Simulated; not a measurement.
# Pd2Ti, PBEsol: a self-consistent calculation at fixed positions

Program: an electronic-structure code (development build), plane waves with its own PAW datasets. The cell is a known structure type with other elements put in, at an estimated volume. It was generated, and needn't be a real material.

## Input

Lengths are in Å, energies in eV and positions fractional. Keys for the starting density, mixing and convergence are left out.

```yaml
crystal:
  lattice:
    - [0.0, 3.872861, 0.0]
    - [3.872861, 0.0, 0.0]
    - [1.936431, 1.936431, -4.508843]
  atoms:
    - { symbol: Pd, position: [0.75, 0.25, 0.5] }
    - { symbol: Pd, position: [0.25, 0.75, 0.5] }
    - { symbol: Ti, position: [0.0, 0.0, 0.0] }
kpoints:
  mp_grid: { grid: [5, 5, 4], shift: [0.0, 0.0, 0.5] }
magnetization:
  spin_polarized: false
scf:
  occupations: { method: fermi_dirac }
  lower_state_search: "off"
hamiltonian:
  pseudopotentials: { kind: paw }
  xc: pbesol
basis:
  ecutwfc: 420
```

## Result

- Free energy: -16286.2439 eV per cell, -5428.7480 eV per atom (its zero depends on the PAW datasets)
- Energy extrapolated to zero smearing: -16286.1751 eV per cell
- Valence electrons: 48
- k-points at the start of the run: 30
- Spin: not polarised

Electrons near each atom are the smooth valence density's integral over a sphere (radii in Å: Pd 1.40, Ti 1.40). The spheres may overlap, only waves up to 11 Å⁻¹ are summed, and the values aren't ionic charges.

| Atom | Electrons |
|---|---|
| Pd 1 | 17.16 |
| Pd 2 | 17.16 |
| Ti 3 | 10.38 |

Long-wave Fourier components of the smooth valence density, as its integral over the cell times exp(-iG·r), in electrons:

| h k l | d, Å | Re | Im |
|---|---|---|---|
| 0 0 1 | 4.509 | -20.2 | 0.00 |
| 0 1 0 | 3.559 | 8.04 | 0.00 |
| 0 1 1 | 3.559 | 8.04 | 0.00 |
| 1 0 0 | 3.559 | 8.04 | 0.00 |
| 1 0 1 | 3.559 | 8.04 | 0.00 |
| 1 1 1 | 2.739 | -14.7 | 0.00 |
| 1 -1 0 | 2.739 | -14.7 | 0.00 |
| 0 1 -1 | 2.375 | 5.74 | 0.00 |
| 1 0 -1 | 2.375 | 5.74 | 0.00 |
| 0 1 2 | 2.375 | 5.75 | 0.00 |
| 1 0 2 | 2.375 | 5.75 | 0.00 |
| 1 1 0 | 2.341 | 24.0 | 0.00 |
| 1 1 2 | 2.341 | 24.0 | 0.00 |
| 1 -1 1 | 2.341 | 24.0 | 0.00 |

This state isn't known to be the ground state.
